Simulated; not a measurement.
# ClCeBi2O4, BLYP: a self-consistent calculation at fixed positions

Program: an electronic-structure code (development build), plane waves with its own PAW datasets. The cell is a known structure type with other elements put in, then strained and with its atoms displaced. It was generated, and needn't be a real material.

## Input

Lengths are in Å, energies in eV and positions fractional. Keys for the starting density, mixing and convergence are left out.

```yaml
crystal:
  lattice:
    - [3.815621, -0.001555, -0.00612]
    - [-0.001555, 3.798096, -0.011301]
    - [-0.014397, -0.026585, 8.997434]
  atoms:
    - { symbol: Cl, position: [0.008226, 0.000767, 0.509262] }
    - { symbol: Ce, position: [0.008986, 0.004526, 0.98065] }
    - { symbol: Bi, position: [0.519794, 0.512363, 0.724417] }
    - { symbol: Bi, position: [0.515141, 0.520588, 0.272838] }
    - { symbol: O, position: [0.515547, 0.999442, 0.842221] }
    - { symbol: O, position: [0.981918, 0.530875, 0.840046] }
    - { symbol: O, position: [0.480216, 0.025105, 0.168103] }
    - { symbol: O, position: [0.013203, 0.479091, 0.157413] }
kpoints:
  mp_grid: { grid: [5, 5, 2], shift: [0.0, 0.5, 0.5] }
magnetization:
  spin_polarized: false
scf:
  occupations: { method: fermi_dirac }
  lower_state_search: "off"
hamiltonian:
  pseudopotentials: { kind: paw }
  xc: blyp
basis:
  ecutwfc: 420
```

## Result

- Free energy: -34811.5163 eV per cell, -4351.4395 eV per atom (its zero depends on the PAW datasets)
- Energy extrapolated to zero smearing: -34811.3941 eV per cell
- Valence electrons: 73
- k-points at the start of the run: 25
- Spin: not polarised

Electrons near each atom are the smooth valence density's integral over a sphere (radii in Å: Cl 1.28, Ce 1.40, Bi 1.40, O 0.95). The spheres may overlap, only waves up to 11 Å⁻¹ are summed, and the values aren't ionic charges.

| Atom | Electrons |
|---|---|
| Cl 1 | 6.21 |
| Ce 2 | 9.55 |
| Bi 3 | 12.94 |
| Bi 4 | 12.92 |
| O 5 | 5.83 |
| O 6 | 5.85 |
| O 7 | 5.77 |
| O 8 | 5.75 |

Long-wave Fourier components of the smooth valence density, as its integral over the cell times exp(-iG·r), in electrons:

| h k l | d, Å | Re | Im |
|---|---|---|---|
| 0 0 1 | 8.997 | 12.2 | 1.41 |
| 0 0 2 | 4.499 | -17.3 | 1.05 |
| 1 0 0 | 3.816 | -8.09 | 1.51 |
| 0 1 0 | 3.798 | -8.00 | 1.31 |
| 1 0 -1 | 3.517 | 6.56 | -1.56 |
| 1 0 1 | 3.509 | 2.69 | 0.82 |
| 0 1 -1 | 3.506 | 5.74 | -1.45 |
| 0 1 1 | 3.492 | 2.64 | 0.14 |
| 0 0 3 | 2.999 | -10.2 | 3.15 |
| 1 0 -2 | 2.914 | 24.1 | -2.46 |
| 0 1 -2 | 2.911 | 23.7 | -2.71 |
| 1 0 2 | 2.905 | 20.9 | -1.41 |
| 0 1 2 | 2.894 | 19.5 | -0.12 |
| 1 -1 0 | 2.693 | 4.32 | -1.46 |

This state isn't known to be the ground state.
